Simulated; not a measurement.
# Br6TeK2, r2SCAN: a self-consistent calculation at fixed positions

Program: an electronic-structure code (development build), plane waves with its own PAW datasets. The cell is strained, with displaced atoms. It was generated, and needn't be a real material.

## Input

Lengths are in Å, energies in eV and positions fractional. Keys for the starting density, mixing and convergence are left out.

```yaml
crystal:
  lattice:
    - [-0.231581, 5.350057, 5.387168]
    - [5.301533, -0.154788, 5.310376]
    - [5.252737, 5.224469, -0.105993]
  atoms:
    - { symbol: Br, position: [0.765553, 0.264539, 0.23436] }
    - { symbol: Br, position: [0.255769, 0.761575, 0.244849] }
    - { symbol: Br, position: [0.26781, 0.742224, 0.751353] }
    - { symbol: Br, position: [0.761446, 0.264245, 0.737606] }
    - { symbol: Br, position: [0.241722, 0.270545, 0.750209] }
    - { symbol: Br, position: [0.760078, 0.768787, 0.240604] }
    - { symbol: Te, position: [0.989905, 0.989416, 0.003308] }
    - { symbol: K, position: [0.256675, 0.252121, 0.237675] }
    - { symbol: K, position: [0.746683, 0.754126, 0.749639] }
kpoints:
  mp_grid: { grid: [3, 3, 3], shift: [0.5, 0.5, 0.0] }
magnetization:
  spin_polarized: false
scf:
  occupations: { method: cold, width: 0.1739 }
  lower_state_search: "off"
hamiltonian:
  pseudopotentials: { kind: paw }
  xc: r2scan
basis:
  ecutwfc: 500
```

## Result

- Free energy: -26846.7218 eV per cell, -2982.9691 eV per atom (its zero depends on the PAW datasets)
- Energy extrapolated to zero smearing: -26846.7218 eV per cell
- Valence electrons: 76
- k-points at the start of the run: 14
- Spin: not polarised

Electrons near each atom are the smooth valence density's integral over a sphere (radii in Å: Br 1.40, Te 1.40, K 1.40). The spheres may overlap, only waves up to 11 Å⁻¹ are summed, and the values aren't ionic charges.

| Atom | Electrons |
|---|---|
| Br 1 | 6.06 |
| Br 2 | 6.07 |
| Br 3 | 6.06 |
| Br 4 | 6.08 |
| Br 5 | 6.06 |
| Br 6 | 6.16 |
| Te 7 | 13.88 |
| K 8 | 7.77 |
| K 9 | 7.77 |

Long-wave Fourier components of the smooth valence density, as its integral over the cell times exp(-iG·r), in electrons:

| h k l | d, Å | Re | Im |
|---|---|---|---|
| 1 0 0 | 6.385 | 14.0 | 0.66 |
| 0 1 0 | 6.266 | 12.7 | 0.74 |
| 0 0 1 | 6.189 | 14.8 | -0.10 |
| 1 1 1 | 6.029 | 13.3 | 1.21 |
| 1 1 0 | 5.399 | 9.30 | 0.68 |
| 0 1 1 | 5.385 | 9.39 | -1.25 |
| 1 0 1 | 5.359 | 9.36 | -0.27 |
| 1 -1 0 | 3.902 | 14.7 | 1.52 |
| 1 0 -1 | 3.880 | 14.7 | 0.96 |
| 0 1 -1 | 3.817 | 14.6 | 2.08 |
| 2 1 1 | 3.791 | 14.5 | 2.33 |
| 1 2 1 | 3.749 | 14.6 | 3.13 |
| 1 1 2 | 3.703 | 14.4 | 1.48 |
| 1 -1 -1 | 3.324 | 11.8 | 0.20 |

This state isn't known to be the ground state.
